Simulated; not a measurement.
# Ni2, r2SCAN: a self-consistent calculation at fixed positions

Program: an electronic-structure code (development build), plane waves with its own PAW datasets. The cell is a known structure type with other elements put in, then strained and with its atoms displaced. It was generated, and needn't be a real material.

## Input

Lengths are in Å, energies in eV and positions fractional. Keys for the starting density, mixing and convergence are left out.

```yaml
crystal:
  lattice:
    - [2.437672, 0.030159, 0.019631]
    - [-1.192718, 2.099731, 0.002114]
    - [0.036442, 0.025571, 4.610515]
  atoms:
    - { symbol: Ni, position: [0.223892, 0.62672, 0.284454] }
    - { symbol: Ni, position: [0.747637, 0.351769, 0.755276] }
kpoints:
  mp_grid: { grid: [8, 8, 4], shift: [0.0, 0.0, 0.5] }
magnetization:
  spin_polarized: false
scf:
  occupations: { method: methfessel_paxton, width: 0.2388 }
  lower_state_search: "off"
hamiltonian:
  pseudopotentials: { kind: paw }
  xc: r2scan
basis:
  ecutwfc: 500
```

## Result

- Free energy: -11689.8298 eV per cell, -5844.9149 eV per atom (its zero depends on the PAW datasets)
- Energy extrapolated to zero smearing: -11689.8278 eV per cell
- Valence electrons: 36
- k-points at the start of the run: 128
- Spin: not polarised

Electrons near each atom are the smooth valence density's integral over a sphere (radii in Å: Ni 1.38). The spheres may overlap, only waves up to 11 Å⁻¹ are summed, and the values aren't ionic charges.

| Atom | Electrons |
|---|---|
| Ni 1 | 17.74 |
| Ni 2 | 17.74 |

Long-wave Fourier components of the smooth valence density, as its integral over the cell times exp(-iG·r), in electrons:

| h k l | d, Å | Re | Im |
|---|---|---|---|
| 0 0 1 | 4.610 | -2.88 | 0.36 |
| 0 0 2 | 2.305 | -22.2 | 5.66 |
| 1 0 0 | 2.134 | 1.66 | 0.15 |
| 0 1 0 | 2.114 | -14.2 | -0.96 |
| 1 -1 0 | 2.089 | -17.5 | -0.38 |
| 1 0 1 | 1.951 | -20.5 | 0.72 |
| 0 1 1 | 1.930 | 16.6 | -0.95 |
| 1 0 -1 | 1.923 | 19.5 | 4.25 |
| 0 1 -1 | 1.914 | -13.8 | -2.69 |
| 1 -1 1 | 1.909 | 13.3 | -1.37 |
| 1 -1 -1 | 1.897 | -10.2 | -1.50 |
| 1 0 2 | 1.581 | 1.81 | -0.29 |
| 0 1 2 | 1.567 | 8.12 | -1.49 |
| 1 -1 2 | 1.554 | 10.9 | -2.53 |

This state isn't known to be the ground state.
